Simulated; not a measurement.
# F6MoNa, r2SCAN: a self-consistent calculation at fixed positions

Program: an electronic-structure code (development build), plane waves with its own PAW datasets. The cell is disordered. It was generated, and needn't be a real material.

## Input

Lengths are in Å, energies in eV and positions fractional. Keys for the starting density, mixing and convergence are left out.

```yaml
crystal:
  lattice:
    - [5.973458, -0.266853, 0.048176]
    - [0.135987, 5.322958, -0.158072]
    - [-0.395167, -0.061123, 4.450082]
  atoms:
    - { symbol: F, position: [0.1242, 0.01961, 0.917228] }
    - { symbol: F, position: [0.428057, 0.599821, 0.444271] }
    - { symbol: F, position: [0.380855, 0.366235, 0.065506] }
    - { symbol: F, position: [0.26129, 0.040627, 0.353163] }
    - { symbol: F, position: [0.103092, 0.385479, 0.320849] }
    - { symbol: F, position: [0.138144, 0.750126, 0.57606] }
    - { symbol: Mo, position: [0.803156, 0.497425, 0.837668] }
    - { symbol: Na, position: [0.736423, 0.997039, 0.328909] }
kpoints:
  mp_grid: { grid: [3, 4, 4], shift: [0.5, 0.5, 0.0] }
magnetization:
  spin_polarized: false
scf:
  occupations: { method: fermi_dirac }
  lower_state_search: "off"
hamiltonian:
  pseudopotentials: { kind: paw }
  xc: r2scan
basis:
  ecutwfc: 500
```

## Result

- Free energy: -11294.4276 eV per cell, -1411.8034 eV per atom (its zero depends on the PAW datasets)
- Energy extrapolated to zero smearing: -11294.2237 eV per cell
- Valence electrons: 65
- k-points at the start of the run: 24
- Spin: not polarised

Electrons near each atom are the smooth valence density's integral over a sphere (radii in Å: F 0.96, Mo 1.40, Na 1.40). The spheres may overlap, only waves up to 11 Å⁻¹ are summed, and the values aren't ionic charges.

| Atom | Electrons |
|---|---|
| F 1 | 6.44 |
| F 2 | 6.48 |
| F 3 | 6.47 |
| F 4 | 6.43 |
| F 5 | 6.48 |
| F 6 | 6.44 |
| Mo 7 | 11.73 |
| Na 8 | 8.08 |

Long-wave Fourier components of the smooth valence density, as the integral over the cell of the density times exp(-iG·r), in electrons:

| h k l | d, Å | Re | Im |
|---|---|---|---|
| 1 0 0 | 5.959 | 6.01 | -9.19 |
| 0 1 0 | 5.320 | -4.95 | -1.33 |
| 0 0 1 | 4.449 | -5.06 | -7.37 |
| 1 -1 0 | 4.015 | 5.36 | -4.54 |
| 1 1 0 | 3.924 | 2.65 | -3.71 |
| 1 0 -1 | 3.711 | 8.56 | -1.31 |
| 0 1 -1 | 3.495 | 3.71 | -2.45 |
| 1 0 1 | 3.434 | -5.49 | 11.2 |
| 0 1 1 | 3.336 | -10.4 | -18.1 |
| 1 1 -1 | 3.080 | -13.3 | -11.3 |
| 1 -1 -1 | 3.009 | -8.58 | -6.45 |
| 2 0 0 | 2.979 | -13.2 | -1.64 |
| 1 -1 1 | 2.953 | 25.4 | -14.8 |
| 1 1 1 | 2.822 | 6.33 | 2.14 |

This state isn't known to be the ground state.
